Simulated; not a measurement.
# F5Bi, PBEsol: a self-consistent calculation at fixed positions

Program: an electronic-structure code (development build), plane waves with its own PAW datasets. The cell is strained, with displaced atoms. It was generated, and needn't be a real material.

## Input

Lengths are in Å, energies in eV and positions fractional. Keys for the starting density, mixing and convergence are left out.

```yaml
crystal:
  lattice:
    - [0.010268, -0.015166, 4.189993]
    - [3.279657, -3.199118, 2.114787]
    - [3.330668, 3.260397, -2.098808]
  atoms:
    - { symbol: F, position: [0.1154, 0.150183, 0.383179] }
    - { symbol: F, position: [0.281014, 0.617055, 0.176284] }
    - { symbol: F, position: [0.884416, 0.823094, 0.618661] }
    - { symbol: F, position: [0.751407, 0.334368, 0.822108] }
    - { symbol: Bi, position: [0.018484, 0.966783, 0.990446] }
    - { symbol: F, position: [0.484533, 0.016604, 0.014514] }
kpoints:
  mp_grid: { grid: [5, 4, 4], shift: [0.0, 0.0, 0.5] }
magnetization:
  spin_polarized: false
scf:
  occupations: { method: fermi_dirac }
  lower_state_search: "off"
hamiltonian:
  pseudopotentials: { kind: paw }
  xc: pbesol
basis:
  ecutwfc: 420
```

## Result

- Free energy: -16239.8899 eV per cell, -2706.6483 eV per atom (its zero depends on the PAW datasets)
- Energy extrapolated to zero smearing: -16239.8899 eV per cell
- Valence electrons: 50
- k-points at the start of the run: 40
- Spin: not polarised

Electrons near each atom are the smooth valence density's integral over a sphere (radii in Å: F 0.96, Bi 1.40). The spheres may overlap, only waves up to 11 Å⁻¹ are summed, and the values aren't ionic charges.

| Atom | Electrons |
|---|---|
| F 1 | 6.65 |
| F 2 | 6.77 |
| F 3 | 6.73 |
| F 4 | 6.75 |
| Bi 5 | 13.95 |
| F 6 | 6.74 |

Long-wave Fourier components of the smooth valence density, as the integral over the cell of the density times exp(-iG·r), in electrons:

| h k l | d, Å | Re | Im |
|---|---|---|---|
| 0 0 1 | 4.658 | 13.1 | 0.12 |
| 0 1 0 | 4.571 | 15.3 | 0.79 |
| 1 1 0 | 3.547 | 10.7 | 1.16 |
| 1 0 -1 | 3.531 | 11.7 | -3.71 |
| 1 1 -1 | 3.524 | 10.9 | 0.58 |
| 1 0 0 | 3.501 | 10.7 | -1.49 |
| 0 1 1 | 3.305 | 7.45 | 1.00 |
| 0 1 -1 | 3.222 | 5.11 | -0.26 |
| 1 1 1 | 2.421 | 4.34 | 1.43 |
| 1 0 -2 | 2.418 | 3.58 | -3.70 |
| 1 2 0 | 2.403 | -16.4 | -0.99 |
| 1 1 -2 | 2.399 | -16.8 | -2.25 |
| 1 0 1 | 2.389 | -16.8 | 0.52 |
| 1 -1 -1 | 2.386 | -15.9 | -0.68 |

This state isn't known to be the ground state.
